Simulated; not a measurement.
# In, r2SCAN: a self-consistent calculation at fixed positions

Program: an electronic-structure code (development build), plane waves with its own PAW datasets. The system is an isolated atom, molecule or cluster in a periodic box.

## Input

Lengths are in Å, energies in eV and positions fractional. Keys for the starting density, mixing and convergence are left out.

```yaml
crystal:
  lattice:
    - [9.051031, 0.0, 0.0]
    - [0.0, 9.051031, 0.0]
    - [0.0, 0.0, 9.051031]
  atoms:
    - { symbol: In, position: [0.5, 0.5, 0.5], spin: 1.0 }
kpoints:
  mp_grid: { grid: [1, 1, 1], shift: [0.0, 0.0, 0.0] }
magnetization:
  spin_polarized: true
scf:
  occupations: { method: gaussian, width: 0.0164 }
hamiltonian:
  pseudopotentials: { kind: paw }
  xc: r2scan
basis:
  ecutwfc: 500
```

## Result

- Free energy: -5609.4059 eV per cell, -5609.4059 eV per atom (its zero depends on the PAW datasets)
- Energy extrapolated to zero smearing: -5609.4059 eV per cell
- Valence electrons: 13
- k-points at the start of the run: 1 (the crystal's symmetry wasn't imposed)
- Spin: collinear
- Total spin moment of the cell: about 1.0 μB

Electrons near each atom are the smooth valence density's integral over a sphere (radii in Å: In 1.40). The spheres may overlap, only waves up to 11 Å⁻¹ are summed, and the values aren't ionic charges. The spin moments are the program's own, from other spheres that don't overlap.

| Atom | Electrons | Spin moment, μB |
|---|---|---|
| In 1 | 11.24 | 0.99 |

Long-wave Fourier components of the smooth valence density, as its integral over the cell times exp(-iG·r), in electrons:

| h k l | d, Å | Re | Im |
|---|---|---|---|
| 0 0 1 | 9.051 | -12.0 | 0.00 |
| 0 1 0 | 9.051 | -12.0 | 0.00 |
| 1 0 0 | 9.051 | -12.0 | 0.00 |
| 0 1 1 | 6.400 | 11.0 | 0.00 |
| 0 1 -1 | 6.400 | 11.4 | 0.00 |
| 1 0 1 | 6.400 | 11.0 | 0.00 |
| 1 0 -1 | 6.400 | 11.4 | 0.00 |
| 1 1 0 | 6.400 | 11.0 | 0.00 |
| 1 -1 0 | 6.400 | 11.4 | 0.00 |
| 1 1 1 | 5.226 | -10.1 | 0.00 |
| 1 1 -1 | 5.226 | -10.6 | 0.00 |
| 1 -1 1 | 5.226 | -10.6 | 0.00 |
| 1 -1 -1 | 5.226 | -10.6 | 0.00 |
| 0 0 2 | 4.526 | 9.85 | 0.00 |

This state isn't known to be the ground state.
